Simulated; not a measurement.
# HoBaFe2O4, PBE: a self-consistent calculation at fixed positions

Program: an electronic-structure code (development build), plane waves with its own PAW datasets. The cell is a crystal's, with a point defect. It was generated, and needn't be a real material.

## Input

Lengths are in Å, energies in eV and positions fractional. Keys for the starting density, mixing and convergence are left out.

```yaml
crystal:
  lattice:
    - [3.86547, -0.034419, -0.047708]
    - [-0.034294, 3.890887, 0.004789]
    - [-0.091731, 0.009241, 7.499839]
  atoms:
    - { symbol: Ho, position: [0.967867, 0.987946, 0.487861] }
    - { symbol: Ba, position: [0.99194, 0.046163, 0.022755] }
    - { symbol: Fe, position: [0.517336, 0.485022, 0.236589] }
    - { symbol: Fe, position: [0.492929, 0.443703, 0.714838] }
    - { symbol: O, position: [0.487528, 0.510646, 0.980663] }
    - { symbol: O, position: [0.498376, 0.058602, 0.318923] }
    - { symbol: O, position: [0.426823, 0.04178, 0.674796] }
    - { symbol: O, position: [0.943319, 0.530465, 0.674722] }
kpoints:
  mp_grid: { grid: [5, 5, 3], shift: [0.0, 0.5, 0.0] }
magnetization:
  spin_polarized: false
scf:
  occupations: { method: fermi_dirac }
  lower_state_search: "off"
hamiltonian:
  pseudopotentials: { kind: paw }
  xc: pbe
basis:
  ecutwfc: 420
```

## Result

- Free energy: -28499.3341 eV per cell, -3562.4168 eV per atom (its zero depends on the PAW datasets)
- Energy extrapolated to zero smearing: -28498.8978 eV per cell
- Valence electrons: 87
- k-points at the start of the run: 38
- Spin: not polarised

Electrons near each atom are the smooth valence density's integral over a sphere (radii in Å: Ho 1.40, Ba 1.40, Fe 1.40, O 0.95). The spheres may overlap, only waves up to 11 Å⁻¹ are summed, and the values aren't ionic charges.

| Atom | Electrons |
|---|---|
| Ho 1 | 19.11 |
| Ba 2 | 7.45 |
| Fe 3 | 16.17 |
| Fe 4 | 17.09 |
| O 5 | 5.65 |
| O 6 | 5.70 |
| O 7 | 5.81 |
| O 8 | 5.68 |

Long-wave Fourier components of the smooth valence density, as its integral over the cell times exp(-iG·r), in electrons:

| h k l | d, Å | Re | Im |
|---|---|---|---|
| 0 0 1 | 7.498 | -15.0 | 2.72 |
| 0 1 0 | 3.890 | -4.86 | -7.76 |
| 1 0 0 | 3.864 | -14.9 | 3.32 |
| 0 0 2 | 3.749 | -8.20 | -9.62 |
| 1 0 -1 | 3.470 | -14.0 | -5.12 |
| 0 1 1 | 3.456 | -14.3 | -5.72 |
| 0 1 -1 | 3.450 | -17.4 | 5.01 |
| 1 0 1 | 3.401 | -8.85 | -0.21 |
| 1 -1 0 | 2.766 | 29.8 | -8.97 |
| 1 0 -2 | 2.724 | 34.3 | -1.31 |
| 1 1 0 | 2.718 | 27.5 | 6.86 |
| 0 1 2 | 2.703 | 26.8 | 15.2 |
| 0 1 -2 | 2.697 | 29.4 | -3.29 |
| 1 0 2 | 2.658 | 32.4 | 4.94 |

This state isn't known to be the ground state.
